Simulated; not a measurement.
# K2Se4Y2, r2SCAN: a self-consistent calculation at fixed positions

Program: an electronic-structure code (development build), plane waves with its own PAW datasets. The cell is a known structure type with other elements put in, then strained and with its atoms displaced. It was generated, and needn't be a real material.

## Input

Lengths are in Å, energies in eV and positions fractional. Keys for the starting density, mixing and convergence are left out.

```yaml
crystal:
  lattice:
    - [3.537559, -0.005737, 0.000865]
    - [-1.773748, 3.063661, -0.002777]
    - [0.004237, -0.013255, 17.322702]
  atoms:
    - { symbol: K, position: [0.976914, 0.984083, 0.000858] }
    - { symbol: K, position: [0.013698, 0.015029, 0.497561] }
    - { symbol: Se, position: [0.363629, 0.662556, 0.153197] }
    - { symbol: Se, position: [0.654159, 0.313057, 0.648794] }
    - { symbol: Se, position: [0.341361, 0.674987, 0.345456] }
    - { symbol: Se, position: [0.674089, 0.335598, 0.843615] }
    - { symbol: "Y", position: [0.995791, 0.998325, 0.24839] }
    - { symbol: "Y", position: [0.986891, 0.002613, 0.755956] }
kpoints:
  mp_grid: { grid: [6, 6, 1], shift: [0.0, 0.0, 0.0] }
magnetization:
  spin_polarized: false
scf:
  occupations: { method: fermi_dirac, width: 0.03 }
  lower_state_search: "off"
hamiltonian:
  pseudopotentials: { kind: paw }
  xc: r2scan
basis:
  ecutwfc: 500
```

## Result

- Free energy: -32727.3419 eV per cell, -4090.9177 eV per atom (its zero depends on the PAW datasets)
- Energy extrapolated to zero smearing: -32727.3417 eV per cell
- Valence electrons: 104
- k-points at the start of the run: 20
- Spin: not polarised

Electrons near each atom are the smooth valence density's integral over a sphere (radii in Å: K 1.40, Se 1.40, Y 1.40). The spheres may overlap, only waves up to 11 Å⁻¹ are summed, and the values aren't ionic charges.

| Atom | Electrons |
|---|---|
| K 1 | 7.86 |
| K 2 | 7.87 |
| Se 3 | 15.38 |
| Se 4 | 15.25 |
| Se 5 | 15.36 |
| Se 6 | 15.46 |
| Y 7 | 9.31 |
| Y 8 | 9.29 |

Long-wave Fourier components of the smooth valence density, as its integral over the cell times exp(-iG·r), in electrons:

| h k l | d, Å | Re | Im |
|---|---|---|---|
| 0 0 1 | 17.323 | -0.03 | -0.34 |
| 0 0 2 | 8.661 | -24.6 | 0.05 |
| 0 0 3 | 5.774 | -1.63 | 0.26 |
| 0 0 4 | 4.331 | -13.0 | -2.82 |
| 0 0 5 | 3.465 | 3.75 | -0.61 |
| 1 -1 0 | 3.067 | 0.32 | 2.35 |
| 0 1 0 | 3.061 | 0.28 | -0.41 |
| 1 0 0 | 3.059 | -3.67 | 2.20 |
| 1 -1 1 | 3.021 | 33.3 | -1.36 |
| 1 -1 -1 | 3.020 | -29.7 | 3.64 |
| 0 1 -1 | 3.015 | -33.0 | 0.96 |
| 0 1 1 | 3.013 | 31.3 | 2.23 |
| 1 0 -1 | 3.012 | 30.7 | 0.18 |
| 1 0 1 | 3.012 | -30.0 | 3.23 |

This state isn't known to be the ground state.
